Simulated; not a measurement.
# Lu4As4Te4, r2SCAN: a self-consistent calculation at fixed positions

Program: an electronic-structure code (development build), plane waves with its own PAW datasets. The cell is a known structure type with other elements put in, then strained and with its atoms displaced. It was generated, and needn't be a real material.

## Input

Lengths are in Å, energies in eV and positions fractional. Keys for the starting density, mixing and convergence are left out.

```yaml
crystal:
  lattice:
    - [7.632874, 0.038883, -0.014417]
    - [0.020923, 4.136207, 0.010787]
    - [-0.018883, 0.026257, 9.957832]
  atoms:
    - { symbol: Lu, position: [0.186332, 0.214874, 0.366286] }
    - { symbol: Lu, position: [0.268471, 0.739444, 0.865232] }
    - { symbol: Lu, position: [0.770354, 0.208741, 0.1703] }
    - { symbol: Lu, position: [0.7882, 0.818593, 0.685784] }
    - { symbol: As, position: [0.106012, 0.268551, 0.039257] }
    - { symbol: As, position: [0.427057, 0.694321, 0.556473] }
    - { symbol: As, position: [0.583439, 0.256821, 0.446897] }
    - { symbol: As, position: [0.906407, 0.734668, 0.945995] }
    - { symbol: Te, position: [0.081354, 0.214831, 0.621936] }
    - { symbol: Te, position: [0.444727, 0.768358, 0.163032] }
    - { symbol: Te, position: [0.575915, 0.22625, 0.820124] }
    - { symbol: Te, position: [0.865231, 0.753544, 0.369257] }
kpoints:
  mp_grid: { grid: [3, 4, 2], shift: [0.5, 0.0, 0.5] }
magnetization:
  spin_polarized: false
scf:
  occupations: { method: fermi_dirac, width: 0.1154 }
  lower_state_search: "off"
hamiltonian:
  pseudopotentials: { kind: paw }
  xc: r2scan
basis:
  ecutwfc: 500
```

## Result

- Free energy: -106423.3086 eV per cell, -8868.6090 eV per atom (its zero depends on the PAW datasets)
- Energy extrapolated to zero smearing: -106423.2702 eV per cell
- Valence electrons: 224
- k-points at the start of the run: 12
- Spin: not polarised

Electrons near each atom are the smooth valence density's integral over a sphere (radii in Å: Lu 1.40, As 1.40, Te 1.40). The spheres may overlap, only waves up to 11 Å⁻¹ are summed, and the values aren't ionic charges.

| Atom | Electrons |
|---|---|
| Lu 1 | 22.77 |
| Lu 2 | 22.70 |
| Lu 3 | 22.79 |
| Lu 4 | 22.90 |
| As 5 | 14.00 |
| As 6 | 13.99 |
| As 7 | 14.02 |
| As 8 | 14.05 |
| Te 9 | 14.32 |
| Te 10 | 14.13 |
| Te 11 | 14.28 |
| Te 12 | 14.29 |

Long-wave Fourier components of the smooth valence density, as its integral over the cell times exp(-iG·r), in electrons:

| h k l | d, Å | Re | Im |
|---|---|---|---|
| 0 0 1 | 9.958 | -4.49 | 2.85 |
| 1 0 0 | 7.633 | 8.45 | 6.59 |
| 1 0 -1 | 6.069 | 4.87 | 0.99 |
| 1 0 1 | 6.047 | 10.8 | -6.09 |
| 0 0 2 | 4.979 | -4.73 | 8.83 |
| 1 0 -2 | 4.177 | -25.1 | -24.5 |
| 1 0 2 | 4.163 | 37.5 | -21.4 |
| 0 1 0 | 4.136 | 15.5 | -1.04 |
| 0 1 1 | 3.827 | -42.8 | 11.0 |
| 2 0 0 | 3.816 | -28.2 | 2.59 |
| 0 1 -1 | 3.812 | 36.2 | 11.6 |
| 1 1 0 | 3.652 | 1.42 | 1.51 |
| 1 -1 0 | 3.621 | 10.2 | 20.4 |
| 2 0 -1 | 3.568 | -5.63 | 8.54 |

This state isn't known to be the ground state.
